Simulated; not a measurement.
# VC31, PBE: a self-consistent calculation at fixed positions

Program: an electronic-structure code (development build), plane waves with its own PAW datasets. The cell is a crystal's, with a point defect. It was generated, and needn't be a real material.

## Input

Lengths are in Å, energies in eV and positions fractional. Keys for the starting density, mixing and convergence are left out.

```yaml
crystal:
  lattice:
    - [-3.58537571, 3.58537571, 3.58537571]
    - [3.58537571, -3.58537571, 3.58537571]
    - [3.58537571, 3.58537571, -3.58537571]
  atoms:
    - { symbol: V, position: [0.0, 0.0, 0.0], spin: 1.0 }
    - { symbol: C, position: [0.0, 0.25, 0.75] }
    - { symbol: C, position: [0.0, 0.5, 0.5] }
    - { symbol: C, position: [0.0, 0.75, 0.25] }
    - { symbol: C, position: [0.25, 0.0, 0.75] }
    - { symbol: C, position: [0.25, 0.25, 0.5] }
    - { symbol: C, position: [0.25, 0.5, 0.25] }
    - { symbol: C, position: [0.25, 0.75, 0.0] }
    - { symbol: C, position: [0.5, 0.0, 0.5] }
    - { symbol: C, position: [0.5, 0.25, 0.25] }
    - { symbol: C, position: [0.5, 0.5, 0.0] }
    - { symbol: C, position: [0.5, 0.75, 0.75] }
    - { symbol: C, position: [0.75, 0.0, 0.25] }
    - { symbol: C, position: [0.75, 0.25, 0.0] }
    - { symbol: C, position: [0.75, 0.5, 0.75] }
    - { symbol: C, position: [0.75, 0.75, 0.5] }
    - { symbol: C, position: [0.267685762, 0.267685762, 0.267685762] }
    - { symbol: C, position: [0.25, 0.5, 0.0] }
    - { symbol: C, position: [0.25, 0.75, 0.75] }
    - { symbol: C, position: [0.25, 0.0, 0.5] }
    - { symbol: C, position: [0.5, 0.25, 0.0] }
    - { symbol: C, position: [0.5, 0.5, 0.75] }
    - { symbol: C, position: [0.5, 0.75, 0.5] }
    - { symbol: C, position: [0.5, 0.0, 0.25] }
    - { symbol: C, position: [0.75, 0.25, 0.75] }
    - { symbol: C, position: [0.75, 0.5, 0.5] }
    - { symbol: C, position: [0.75, 0.75, 0.25] }
    - { symbol: C, position: [0.732314238, 0.0, 0.0] }
    - { symbol: C, position: [0.0, 0.25, 0.5] }
    - { symbol: C, position: [0.0, 0.5, 0.25] }
    - { symbol: C, position: [0.0, 0.732314238, 0.0] }
    - { symbol: C, position: [0.0, 0.0, 0.732314238] }
kpoints:
  mp_grid: { grid: [4, 4, 4], shift: [0.5, 0.5, 0.5] }
magnetization:
  spin_polarized: true
scf:
  occupations: { method: fermi_dirac }
hamiltonian:
  pseudopotentials: { kind: paw }
  xc: pbe
basis:
  ecutwfc: 420
```

## Result

- Free energy: -10676.2700 eV per cell, -333.6334 eV per atom (its zero depends on the PAW datasets)
- Energy extrapolated to zero smearing: -10676.2085 eV per cell
- Valence electrons: 137
- k-points at the start of the run: 6
- Spin: collinear
- Total spin moment of the cell: about 1.0 μB

Electrons near each atom are the smooth valence density's integral over a sphere (radii in Å: V 1.40, C 1.06). The spheres may overlap, only waves up to 11 Å⁻¹ are summed, and the values aren't ionic charges. The spin moments are the program's own, from other spheres that don't overlap.

| Atom | Electrons | Spin moment, μB |
|---|---|---|
| V 1 | 15.51 | 0.48 |
| C 2 | 4.70 | 0.01 |
| C 3 | 4.66 | 0.00 |
| C 4 | 4.70 | 0.01 |
| C 5 | 4.70 | 0.01 |
| C 6 | 4.70 | 0.01 |
| C 7 | 4.70 | 0.01 |
| C 8 | 4.70 | 0.01 |
| C 9 | 4.66 | 0.00 |
| C 10 | 4.70 | 0.01 |
| C 11 | 4.66 | 0.00 |
| C 12 | 4.70 | 0.01 |
| C 13 | 4.70 | 0.01 |
| C 14 | 4.70 | 0.01 |
| C 15 | 4.70 | 0.01 |
| C 16 | 4.70 | 0.01 |
| C 17 | 5.01 | -0.01 |
| C 18 | 4.66 | 0.00 |
| C 19 | 4.66 | 0.00 |
| C 20 | 4.66 | 0.00 |
| C 21 | 4.66 | 0.00 |
| C 22 | 4.66 | 0.00 |
| C 23 | 4.66 | 0.00 |
| C 24 | 4.66 | 0.00 |
| C 25 | 4.66 | 0.00 |
| C 26 | 4.66 | 0.00 |
| C 27 | 4.66 | 0.00 |
| C 28 | 5.01 | -0.01 |
| C 29 | 4.66 | 0.00 |
| C 30 | 4.66 | 0.00 |
| C 31 | 5.01 | -0.01 |
| C 32 | 5.01 | -0.01 |

Long-wave Fourier components of the smooth valence density, as its integral over the cell times exp(-iG·r), in electrons:

| h k l | d, Å | Re | Im |
|---|---|---|---|
| 0 0 1 | 5.071 | 7.10 | 0.00 |
| 0 1 0 | 5.071 | 7.10 | 0.00 |
| 0 1 -1 | 5.071 | 7.10 | 0.00 |
| 1 0 0 | 5.071 | 7.10 | 0.00 |
| 1 0 -1 | 5.071 | 7.10 | 0.00 |
| 1 -1 0 | 5.071 | 7.10 | 0.00 |
| 1 1 -1 | 3.585 | 5.69 | 0.00 |
| 1 -1 1 | 3.585 | 5.69 | 0.00 |
| 1 -1 -1 | 3.585 | 5.69 | 0.00 |
| 0 1 1 | 2.927 | 5.75 | 0.63 |
| 0 1 -2 | 2.927 | 5.75 | 0.63 |
| 0 2 -1 | 2.927 | 5.75 | -0.63 |
| 1 0 1 | 2.927 | 5.75 | 0.63 |
| 1 0 -2 | 2.927 | 5.75 | 0.63 |

This state isn't known to be the ground state.
